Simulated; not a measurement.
# Ir4Lu4Si4, PBE: a self-consistent calculation at fixed positions

Program: an electronic-structure code (development build), plane waves with its own PAW datasets. The cell is strained, with displaced atoms. It was generated, and needn't be a real material.

## Input

Lengths are in Å, energies in eV and positions fractional. Keys for the starting density, mixing and convergence are left out.

```yaml
crystal:
  lattice:
    - [6.531919, -0.159939, 0.056805]
    - [-0.099456, 4.309606, -0.011636]
    - [0.063529, -0.020928, 7.694654]
  atoms:
    - { symbol: Ir, position: [0.362893, 0.275206, 0.422066] }
    - { symbol: Ir, position: [0.13897, 0.754104, 0.968162] }
    - { symbol: Ir, position: [0.848925, 0.241559, 0.065938] }
    - { symbol: Ir, position: [0.659906, 0.773009, 0.580964] }
    - { symbol: Lu, position: [0.980717, 0.17473, 0.694918] }
    - { symbol: Lu, position: [0.486877, 0.803736, 0.172213] }
    - { symbol: Lu, position: [0.505924, 0.277008, 0.800263] }
    - { symbol: Lu, position: [0.996582, 0.74239, 0.30681] }
    - { symbol: Si, position: [0.197215, 0.254754, 0.121887] }
    - { symbol: Si, position: [0.305078, 0.763317, 0.619829] }
    - { symbol: Si, position: [0.696392, 0.226162, 0.397559] }
    - { symbol: Si, position: [0.815811, 0.784341, 0.887038] }
kpoints:
  mp_grid: { grid: [3, 4, 3], shift: [0.5, 0.5, 0.0] }
magnetization:
  spin_polarized: false
scf:
  occupations: { method: fermi_dirac }
  lower_state_search: "off"
hamiltonian:
  pseudopotentials: { kind: paw }
  xc: pbe
basis:
  ecutwfc: 420
```

## Result

- Free energy: -109224.1139 eV per cell, -9102.0095 eV per atom (its zero depends on the PAW datasets)
- Energy extrapolated to zero smearing: -109224.0407 eV per cell
- Valence electrons: 184
- k-points at the start of the run: 18
- Spin: not polarised

Electrons near each atom are the smooth valence density's integral over a sphere (radii in Å: Ir 1.40, Lu 1.40, Si 1.40). The spheres may overlap, only waves up to 11 Å⁻¹ are summed, and the values aren't ionic charges.

| Atom | Electrons |
|---|---|
| Ir 1 | 16.13 |
| Ir 2 | 16.26 |
| Ir 3 | 16.15 |
| Ir 4 | 16.19 |
| Lu 5 | 23.08 |
| Lu 6 | 23.00 |
| Lu 7 | 22.96 |
| Lu 8 | 22.99 |
| Si 9 | 3.87 |
| Si 10 | 3.56 |
| Si 11 | 3.88 |
| Si 12 | 4.06 |

Long-wave Fourier components of the smooth valence density, as its integral over the cell times exp(-iG·r), in electrons:

| h k l | d, Å | Re | Im |
|---|---|---|---|
| 0 0 1 | 7.694 | 4.15 | -1.14 |
| 1 0 0 | 6.526 | 0.67 | 4.13 |
| 1 0 1 | 5.018 | -6.32 | -5.17 |
| 1 0 -1 | 4.936 | 10.5 | -0.42 |
| 0 1 0 | 4.306 | 13.4 | 1.38 |
| 0 0 2 | 3.847 | -22.8 | -8.95 |
| 0 1 -1 | 3.765 | -44.7 | 0.56 |
| 0 1 1 | 3.750 | 45.3 | 4.98 |
| 1 -1 0 | 3.675 | 1.68 | -1.17 |
| 1 1 0 | 3.518 | 9.18 | 9.06 |
| 1 0 2 | 3.338 | 19.8 | -0.82 |
| 1 -1 1 | 3.334 | -35.3 | 17.5 |
| 1 -1 -1 | 3.299 | -28.6 | -15.7 |
| 1 0 -2 | 3.290 | -17.9 | -4.65 |

This state isn't known to be the ground state.
